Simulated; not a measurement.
# EuSe, a composed functional: a self-consistent calculation at fixed positions

Program: an electronic-structure code (development build), plane waves with its own PAW datasets. The cell is a known structure type with other elements put in, at an estimated volume. It was generated, and needn't be a real material.

## Input

Lengths are in Å, energies in eV and positions fractional. Keys for the starting density, mixing and convergence are left out.

```yaml
crystal:
  lattice:
    - [0.0, 3.119574, 3.119574]
    - [3.119574, 0.0, 3.119574]
    - [3.119574, 3.119574, 0.0]
  atoms:
    - { symbol: Eu, position: [0.0, 0.0, 0.0] }
    - { symbol: Se, position: [0.5, 0.5, 0.5] }
kpoints:
  mp_grid: { grid: [5, 5, 5], shift: [0.0, 0.0, 0.0] }
magnetization:
  spin_polarized: false
scf:
  occupations: { method: gaussian, width: 0.0371 }
  lower_state_search: "off"
hamiltonian:
  pseudopotentials: { kind: paw }
  xc: { exchange: { pbe: 0.23, rpbe: 0.77 }, correlation: pbe }
basis:
  ecutwfc: 420
```

## Result

- Free energy: -14245.1782 eV per cell, -7122.5891 eV per atom (its zero depends on the PAW datasets)
- Energy extrapolated to zero smearing: -14245.1680 eV per cell
- Valence electrons: 33
- k-points at the start of the run: 10
- Spin: not polarised

Electrons near each atom are the smooth valence density's integral over a sphere (radii in Å: Eu 1.40, Se 1.40). The spheres may overlap, only waves up to 11 Å⁻¹ are summed, and the values aren't ionic charges.

| Atom | Electrons |
|---|---|
| Eu 1 | 14.72 |
| Se 2 | 15.07 |

Long-wave Fourier components of the smooth valence density, as its integral over the cell times exp(-iG·r), in electrons:

| h k l | d, Å | Re | Im |
|---|---|---|---|
| 0 0 1 | 3.602 | -1.03 | 0.00 |
| 0 1 0 | 3.602 | -1.03 | 0.00 |
| 1 0 0 | 3.602 | -1.03 | 0.00 |
| 1 1 1 | 3.602 | -1.03 | 0.00 |
| 0 1 1 | 3.120 | 21.2 | 0.00 |
| 1 0 1 | 3.120 | 21.2 | 0.00 |
| 1 1 0 | 3.120 | 21.2 | 0.00 |
| 0 1 -1 | 2.206 | 15.4 | 0.00 |
| 1 0 -1 | 2.206 | 15.4 | 0.00 |
| 1 1 2 | 2.206 | 15.4 | 0.00 |
| 1 2 1 | 2.206 | 15.4 | 0.00 |
| 1 -1 0 | 2.206 | 15.4 | 0.00 |
| 2 1 1 | 2.206 | 15.4 | 0.00 |
| 0 1 2 | 1.881 | -1.82 | 0.00 |

A later search on this cell and these settings reached a state 51 meV per atom lower, so the state above isn't the ground state.
